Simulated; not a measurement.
# Eu7ErAs6, a composed functional: a self-consistent calculation at fixed positions

Program: an electronic-structure code (development build), plane waves with its own PAW datasets. The cell is a crystal's, with a point defect. It was generated, and needn't be a real material.

## Input

Lengths are in Å, energies in eV and positions fractional. Keys for the starting density, mixing and convergence are left out.

```yaml
crystal:
  lattice:
    - [-4.589887, 4.672189, 4.615802]
    - [4.574811, -4.612019, 4.540556]
    - [4.579189, 4.601322, -4.555632]
  atoms:
    - { symbol: Eu, position: [0.111616, 0.095823, 0.094319] }
    - { symbol: Eu, position: [0.823089, 0.459254, 0.996754] }
    - { symbol: Eu, position: [0.464745, 0.967772, 0.356314] }
    - { symbol: Eu, position: [0.046329, 0.869375, 0.468593] }
    - { symbol: Er, position: [0.369821, 0.471054, 0.968694] }
    - { symbol: Eu, position: [0.664145, 0.654996, 0.681265] }
    - { symbol: Eu, position: [0.012756, 0.379712, 0.519975] }
    - { symbol: Eu, position: [0.530268, 0.023789, 0.868621] }
    - { symbol: As, position: [0.301116, 0.652498, 0.39369] }
    - { symbol: As, position: [0.380216, 0.240662, 0.588889] }
    - { symbol: As, position: [0.773821, 0.890917, 0.146377] }
    - { symbol: As, position: [0.126509, 0.7418, 0.85755] }
    - { symbol: As, position: [0.627196, 0.368015, 0.240569] }
    - { symbol: As, position: [0.900851, 0.11871, 0.784343] }
kpoints:
  mp_grid: { grid: [3, 3, 3], shift: [0.0, 0.5, 0.0] }
magnetization:
  spin_polarized: false
scf:
  occupations: { method: fermi_dirac, width: 0.1024 }
  lower_state_search: "off"
hamiltonian:
  pseudopotentials: { kind: paw }
  xc: { exchange: { rpbe: 0.11, pbe: 0.89 }, correlation: pbesol }
basis:
  ecutwfc: 420
```

## Result

- Free energy: -102707.1109 eV per cell, -7336.2222 eV per atom (its zero depends on the PAW datasets)
- Energy extrapolated to zero smearing: -102703.8986 eV per cell
- Valence electrons: 231
- k-points at the start of the run: 14
- Spin: not polarised

Electrons near each atom are the smooth valence density's integral over a sphere (radii in Å: Eu 1.40, Er 1.40, As 1.40). The spheres may overlap, only waves up to 11 Å⁻¹ are summed, and the values aren't ionic charges.

| Atom | Electrons |
|---|---|
| Eu 1 | 14.86 |
| Eu 2 | 14.80 |
| Eu 3 | 14.85 |
| Eu 4 | 14.78 |
| Er 5 | 19.95 |
| Eu 6 | 14.75 |
| Eu 7 | 14.74 |
| Eu 8 | 14.81 |
| As 9 | 14.17 |
| As 10 | 14.22 |
| As 11 | 14.12 |
| As 12 | 14.11 |
| As 13 | 14.08 |
| As 14 | 14.16 |

Long-wave Fourier components of the smooth valence density, as its integral over the cell times exp(-iG·r), in electrons:

| h k l | d, Å | Re | Im |
|---|---|---|---|
| 1 0 0 | 6.558 | -4.48 | -4.73 |
| 1 -1 0 | 6.522 | 5.28 | -3.30 |
| 0 0 1 | 6.507 | 10.2 | 5.76 |
| 1 0 -1 | 6.484 | -0.38 | 9.89 |
| 0 1 -1 | 6.473 | -6.71 | -2.22 |
| 0 1 0 | 6.463 | 2.13 | -1.52 |
| 1 -1 1 | 4.636 | 6.57 | 7.33 |
| 1 1 -1 | 4.578 | 16.5 | 15.5 |
| 1 -1 -1 | 4.577 | 18.4 | 1.48 |
| 2 -1 0 | 3.791 | 8.08 | 6.58 |
| 1 0 1 | 3.781 | -1.71 | 22.0 |
| 2 0 -1 | 3.767 | -16.5 | -8.24 |
| 2 -1 -1 | 3.760 | 10.6 | 7.43 |
| 1 1 0 | 3.756 | 12.3 | 7.61 |

This state isn't known to be the ground state.
